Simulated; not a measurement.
# Ta2As2, r2SCAN: a self-consistent calculation at fixed positions

Program: an electronic-structure code (development build), plane waves with its own PAW datasets. The cell is a known structure type with other elements put in, at an estimated volume. It was generated, and needn't be a real material.

## Input

Lengths are in Å, energies in eV and positions fractional. Keys for the starting density, mixing and convergence are left out.

```yaml
crystal:
  lattice:
    - [0.0, 3.459075, 0.0]
    - [3.459075, 0.0, 0.0]
    - [1.729537, 1.729537, -5.915745]
  atoms:
    - { symbol: Ta, position: [0.0, 0.0, 0.0] }
    - { symbol: Ta, position: [0.75, 0.25, 0.5] }
    - { symbol: As, position: [0.5, 0.5, 0.0] }
    - { symbol: As, position: [0.25, 0.75, 0.5] }
kpoints:
  mp_grid: { grid: [5, 5, 3], shift: [0.5, 0.5, 0.0] }
magnetization:
  spin_polarized: false
scf:
  occupations: { method: fermi_dirac, width: 0.0801 }
  lower_state_search: "off"
hamiltonian:
  pseudopotentials: { kind: paw }
  xc: r2scan
basis:
  ecutwfc: 500
```

## Result

- Free energy: -29616.6989 eV per cell, -7404.1747 eV per atom (its zero depends on the PAW datasets)
- Energy extrapolated to zero smearing: -29616.6664 eV per cell
- Valence electrons: 56
- k-points at the start of the run: 24
- Spin: not polarised

Electrons near each atom are the smooth valence density's integral over a sphere (radii in Å: Ta 1.40, As 1.40). The spheres may overlap, only waves up to 11 Å⁻¹ are summed, and the values aren't ionic charges.

| Atom | Electrons |
|---|---|
| Ta 1 | 11.39 |
| Ta 2 | 11.39 |
| As 3 | 14.67 |
| As 4 | 14.67 |

Long-wave Fourier components of the smooth valence density, as its integral over the cell times exp(-iG·r), in electrons:

| h k l | d, Å | Re | Im |
|---|---|---|---|
| 0 1 1 | 3.320 | -3.36 | -3.36 |
| 1 0 1 | 3.320 | -3.36 | 3.36 |
| 0 1 0 | 3.320 | -3.36 | 3.36 |
| 1 0 0 | 3.320 | -3.36 | -3.36 |
| 0 0 2 | 2.958 | 32.8 | 0.00 |
| 0 1 2 | 2.600 | -3.69 | 3.69 |
| 0 1 -1 | 2.600 | -3.69 | -3.69 |
| 1 0 2 | 2.600 | -3.69 | -3.69 |
| 1 0 -1 | 2.600 | -3.69 | 3.69 |
| 1 1 0 | 2.260 | 24.8 | 0.00 |
| 1 1 2 | 2.260 | 24.8 | 0.00 |
| 1 -1 1 | 2.260 | 24.8 | 0.00 |
| 1 -1 -1 | 2.260 | 24.8 | 0.00 |
| 0 1 3 | 1.953 | -3.74 | -3.74 |

This state isn't known to be the ground state.
